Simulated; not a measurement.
# Eu2Cl2, PBEsol: a self-consistent calculation at fixed positions

Program: an electronic-structure code (development build), plane waves with its own PAW datasets. The cell is a known structure type with other elements put in, at an estimated volume. It was generated, and needn't be a real material.

## Input

Lengths are in Å, energies in eV and positions fractional. Keys for the starting density, mixing and convergence are left out.

```yaml
crystal:
  lattice:
    - [0.0, 5.925706, 5.925706]
    - [2.962853, 0.0, 2.962853]
    - [2.962853, 2.962853, 0.0]
  atoms:
    - { symbol: Eu, position: [0.0, 0.0, 0.0], spin: 6.19, spin_axis: [0.7247, 0.66268, -0.18884] }
    - { symbol: Cl, position: [0.25, 0.5, 0.5] }
    - { symbol: Eu, position: [0.5, 0.0, 0.0], spin: 6.19, spin_axis: [-0.90948, 0.12731, -0.39578] }
    - { symbol: Cl, position: [0.75, 0.5, 0.5] }
kpoints:
  mp_grid: { grid: [3, 5, 5], shift: [0.0, 0.0, 0.0] }
magnetization:
  noncollinear: true
  spin_orbit: false
scf:
  occupations: { method: fermi_dirac }
hamiltonian:
  pseudopotentials: { kind: paw }
  xc: pbesol
basis:
  ecutwfc: 420
```

## Result

The moments were held by a constraint that the input above leaves out: spin_locking {"lock_directions": true}.

- Free energy: -19457.1237 eV per cell, -4864.2809 eV per atom (its zero depends on the PAW datasets)
- Energy extrapolated to zero smearing: -19457.0820 eV per cell
- Valence electrons: 48
- k-points at the start of the run: 24
- Spin: spinor wavefunctions
- Total spin moment of the cell: about (-1.3, 5.7, -4.2) μB

Electrons near each atom are the smooth valence density's integral over a sphere (radii in Å: Eu 1.40, Cl 1.28). The spheres may overlap, only waves up to 11 Å⁻¹ are summed, and the values aren't ionic charges. The spin moments are the program's own, under a smooth weight round each atom that overlaps its neighbours', so an atom can show some of a neighbour's spin and they needn't add up to the total.

| Atom | Electrons | Spin moment (x, y, z), μB |
|---|---|---|
| Eu 1 | 14.87 | 4.71, 4.31, -1.23 |
| Cl 2 | 6.24 | 0.00, 0.01, -0.01 |
| Eu 3 | 14.87 | -5.91, 0.83, -2.57 |
| Cl 4 | 6.24 | 0.00, 0.01, -0.01 |

Long-wave Fourier components of the smooth valence density, as its integral over the cell times exp(-iG·r), in electrons:

| h k l | d, Å | Re | Im |
|---|---|---|---|
| 2 1 1 | 3.421 | 13.5 | 0.00 |
| 0 0 1 | 3.421 | 13.5 | 0.00 |
| 0 1 0 | 3.421 | 13.5 | 0.00 |
| 2 0 0 | 3.421 | 13.5 | 0.00 |
| 0 1 1 | 2.963 | 26.1 | 0.00 |
| 2 0 1 | 2.963 | 26.1 | 0.00 |
| 2 1 0 | 2.963 | 26.1 | 0.00 |
| 0 1 -1 | 2.095 | 16.2 | 0.00 |
| 2 0 -1 | 2.095 | 16.2 | 0.00 |
| 2 1 2 | 2.095 | 16.2 | 0.00 |
| 2 2 1 | 2.095 | 16.2 | 0.00 |
| 2 -1 0 | 2.095 | 16.2 | 0.00 |
| 4 1 1 | 2.095 | 16.2 | 0.00 |
| 2 2 2 | 1.787 | 8.18 | 0.00 |
